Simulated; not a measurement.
# Sm2O12Mo2Ba4, a composed functional: a self-consistent calculation at fixed positions

Program: an electronic-structure code (development build), plane waves with its own PAW datasets. The cell is strained, with displaced atoms. It was generated, and needn't be a real material.

## Input

Lengths are in Å, energies in eV and positions fractional. Keys for the starting density, mixing and convergence are left out.

```yaml
crystal:
  lattice:
    - [-3.078112, 3.005563, 4.358061]
    - [6.143242, -0.012853, -9.1e-05]
    - [3.052406, 9.220389, -4.519707]
  atoms:
    - { symbol: Sm, position: [0.250959, 0.499883, 0.250541] }
    - { symbol: Sm, position: [0.745631, 0.495054, 0.750136] }
    - { symbol: O, position: [0.339483, 0.227708, 0.878334] }
    - { symbol: O, position: [0.84134, 0.229221, 0.385593] }
    - { symbol: O, position: [0.141337, 0.754315, 0.62107] }
    - { symbol: O, position: [0.653606, 0.769999, 0.117081] }
    - { symbol: Mo, position: [0.998628, 0.995268, 0.997874] }
    - { symbol: Mo, position: [0.504954, 0.006297, 0.499007] }
    - { symbol: Ba, position: [0.122312, 0.237225, 0.627739] }
    - { symbol: Ba, position: [0.626191, 0.257481, 0.126783] }
    - { symbol: Ba, position: [0.375341, 0.748405, 0.872722] }
    - { symbol: Ba, position: [0.865902, 0.73988, 0.374051] }
    - { symbol: O, position: [0.120075, 0.243161, 0.117044] }
    - { symbol: O, position: [0.615162, 0.235949, 0.614813] }
    - { symbol: O, position: [0.115836, 0.774513, 0.116222] }
    - { symbol: O, position: [0.61461, 0.767252, 0.618929] }
    - { symbol: O, position: [0.377786, 0.758143, 0.38346] }
    - { symbol: O, position: [0.877958, 0.762422, 0.881638] }
    - { symbol: O, position: [0.377648, 0.23146, 0.383902] }
    - { symbol: O, position: [0.892663, 0.240624, 0.877045] }
kpoints:
  mp_grid: { grid: [4, 4, 2], shift: [0.0, 0.0, 0.5] }
magnetization:
  spin_polarized: false
scf:
  occupations: { method: fermi_dirac }
  lower_state_search: "off"
hamiltonian:
  pseudopotentials: { kind: paw }
  xc:
    exchange: { pbe: { weight: 1.0, kappa: 0.617, mu: 0.1359 } }
    correlation: pbe
basis:
  ecutwfc: 420
```

## Result

- Free energy: -56272.1183 eV per cell, -2813.6059 eV per atom (its zero depends on the PAW datasets)
- Energy extrapolated to zero smearing: -56271.2635 eV per cell
- Valence electrons: 172
- k-points at the start of the run: 16
- Spin: not polarised

Electrons near each atom are the smooth valence density's integral over a sphere (radii in Å: Sm 1.40, O 0.95, Mo 1.40, Ba 1.40). The spheres may overlap, only waves up to 11 Å⁻¹ are summed, and the values aren't ionic charges.

| Atom | Electrons |
|---|---|
| Sm 1 | 13.85 |
| Sm 2 | 13.86 |
| O 3 | 5.61 |
| O 4 | 5.62 |
| O 5 | 5.58 |
| O 6 | 5.60 |
| Mo 7 | 12.95 |
| Mo 8 | 12.94 |
| Ba 9 | 7.31 |
| Ba 10 | 7.30 |
| Ba 11 | 7.30 |
| Ba 12 | 7.30 |
| O 13 | 5.59 |
| O 14 | 5.63 |
| O 15 | 5.62 |
| O 16 | 5.60 |
| O 17 | 5.60 |
| O 18 | 5.62 |
| O 19 | 5.61 |
| O 20 | 5.60 |

Long-wave Fourier components of the smooth valence density, as its integral over the cell times exp(-iG·r), in electrons:

| h k l | d, Å | Re | Im |
|---|---|---|---|
| 0 0 1 | 10.163 | -0.35 | 0.76 |
| 1 0 0 | 5.233 | 0.04 | 0.43 |
| 1 -1 0 | 5.230 | 0.87 | -0.48 |
| 0 1 1 | 5.214 | 0.36 | 1.59 |
| 0 0 2 | 5.082 | 2.15 | 0.52 |
| 1 -1 -1 | 5.037 | 4.48 | -0.13 |
| 0 1 0 | 5.036 | 2.82 | -0.45 |
| 1 0 1 | 4.958 | 4.69 | -0.03 |
| 1 0 -1 | 4.397 | 42.2 | -1.37 |
| 1 -1 1 | 4.342 | 42.1 | 0.14 |
| 0 1 2 | 4.324 | 41.8 | 0.12 |
| 0 1 -1 | 4.034 | -0.31 | 0.58 |
| 1 -1 -2 | 4.027 | 0.41 | -0.39 |
| 1 0 2 | 3.946 | 0.52 | 0.64 |

This state isn't known to be the ground state.
